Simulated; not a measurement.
# Sb, r2SCAN: a self-consistent calculation at fixed positions

Program: an electronic-structure code (development build), plane waves with its own PAW datasets. The system is an isolated atom, molecule or cluster in a periodic box.

## Input

Lengths are in Å, energies in eV and positions fractional. Keys for the starting density, mixing and convergence are left out.

```yaml
crystal:
  lattice:
    - [10.506678, 0.0, 0.0]
    - [0.0, 8.874163, 0.0]
    - [0.0, 0.0, 10.222848]
  atoms:
    - { symbol: Sb, position: [0.656169, 0.5446, 0.31063] }
kpoints:
  mp_grid: { grid: [1, 1, 1], shift: [0.0, 0.0, 0.0] }
magnetization:
  spin_polarized: false
scf:
  occupations: { method: fermi_dirac }
  lower_state_search: "off"
hamiltonian:
  pseudopotentials: { kind: paw }
  xc: r2scan
basis:
  ecutwfc: 500
```

## Result

- Free energy: -6494.9982 eV per cell, -6494.9982 eV per atom (its zero depends on the PAW datasets)
- Energy extrapolated to zero smearing: -6494.7902 eV per cell
- Valence electrons: 15
- k-points at the start of the run: 1
- Spin: not polarised

Electrons near each atom are the smooth valence density's integral over a sphere (radii in Å: Sb 1.40). The spheres may overlap, only waves up to 11 Å⁻¹ are summed, and the values aren't ionic charges.

| Atom | Electrons |
|---|---|
| Sb 1 | 12.78 |

Long-wave Fourier components of the smooth valence density, as its integral over the cell times exp(-iG·r), in electrons:

| h k l | d, Å | Re | Im |
|---|---|---|---|
| 1 0 0 | 10.507 | -7.88 | 11.8 |
| 0 0 1 | 10.223 | -5.25 | -13.1 |
| 0 1 0 | 8.874 | -13.3 | 3.83 |
| 1 0 1 | 7.327 | 13.1 | 2.77 |
| 1 0 -1 | 7.327 | -7.57 | -11.0 |
| 1 1 0 | 6.779 | 4.01 | -12.5 |
| 1 -1 0 | 6.779 | 10.1 | -8.49 |
| 0 1 1 | 6.701 | 8.06 | 10.4 |
| 0 1 -1 | 6.701 | 1.32 | -13.1 |
| 1 1 1 | 5.650 | -12.5 | 0.89 |
| 1 1 -1 | 5.650 | 9.63 | 7.95 |
| 1 -1 1 | 5.650 | -11.0 | -5.86 |
| 1 -1 -1 | 5.650 | 3.93 | 11.9 |
| 2 0 0 | 5.253 | -4.65 | -11.3 |

This state isn't known to be the ground state.
